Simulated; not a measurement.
# Y2Pd4Si4, r2SCAN: a self-consistent calculation at fixed positions

Program: an electronic-structure code (development build), plane waves with its own PAW datasets. The cell matches entry 1539347 of the Crystallography Open Database, at 1.004 times its volume per atom.

## Input

Lengths are in Å, energies in eV and positions fractional. Keys for the starting density, mixing and convergence are left out.

```yaml
crystal:
  lattice:
    - [0.0, 0.0, 9.85535855]
    - [-4.13059886, 4.13059886, 0.0]
    - [2.06529943, 2.06529943, -4.92767928]
  atoms:
    - { symbol: "Y", position: [0.0, 0.0, 0.0] }
    - { symbol: "Y", position: [0.5, 0.5, 0.0] }
    - { symbol: Pd, position: [0.0, 0.75, 0.5] }
    - { symbol: Pd, position: [0.5, 0.25, 0.5] }
    - { symbol: Pd, position: [0.0, 0.25, 0.5] }
    - { symbol: Pd, position: [0.5, 0.75, 0.5] }
    - { symbol: Si, position: [0.375, 0.0, 0.0] }
    - { symbol: Si, position: [0.875, 0.5, 0.0] }
    - { symbol: Si, position: [0.125, 0.5, 0.0] }
    - { symbol: Si, position: [0.625, 0.0, 0.0] }
kpoints:
  mp_grid: { grid: [4, 3, 6], shift: [0.5, 0.0, 0.5] }
magnetization:
  spin_polarized: true
scf:
  occupations: { method: fermi_dirac }
hamiltonian:
  pseudopotentials: { kind: paw }
  xc: r2scan
basis:
  ecutwfc: 500
```

## Result

- Free energy: -38228.4278 eV per cell, -3822.8428 eV per atom (its zero depends on the PAW datasets)
- Energy extrapolated to zero smearing: -38228.3569 eV per cell
- Valence electrons: 110
- k-points at the start of the run: 24
- Spin: collinear, with every site's spin moment under 0.01 μB

Electrons near each atom are the smooth valence density's integral over a sphere (radii in Å: Y 1.40, Pd 1.40, Si 1.40). The spheres may overlap, only waves up to 11 Å⁻¹ are summed, and the values aren't ionic charges.

| Atom | Electrons |
|---|---|
| Y 1 | 8.80 |
| Y 2 | 8.80 |
| Pd 3 | 17.70 |
| Pd 4 | 17.70 |
| Pd 5 | 17.70 |
| Pd 6 | 17.70 |
| Si 7 | 3.78 |
| Si 8 | 3.78 |
| Si 9 | 3.78 |
| Si 10 | 3.78 |

Long-wave Fourier components of the smooth valence density, as its integral over the cell times exp(-iG·r), in electrons:

| h k l | d, Å | Re | Im |
|---|---|---|---|
| 2 0 -1 | 4.928 | -44.7 | 0.00 |
| 1 1 0 | 3.809 | 8.02 | 0.00 |
| 1 -1 0 | 3.809 | 8.02 | 0.00 |
| 1 1 -1 | 3.809 | 8.02 | 0.00 |
| 1 -1 -1 | 3.809 | 8.02 | 0.00 |
| 0 0 1 | 2.921 | -31.8 | 0.00 |
| 0 2 0 | 2.921 | -31.8 | 0.00 |
| 3 1 -1 | 2.571 | 10.2 | 0.00 |
| 3 -1 -1 | 2.571 | 10.2 | 0.00 |
| 3 1 -2 | 2.571 | 10.2 | 0.00 |
| 3 -1 -2 | 2.571 | 10.2 | 0.00 |
| 2 0 0 | 2.513 | 47.8 | 0.00 |
| 2 2 -1 | 2.513 | 47.8 | 0.00 |
| 2 -2 -1 | 2.513 | 47.8 | 0.00 |

This state isn't known to be the ground state.
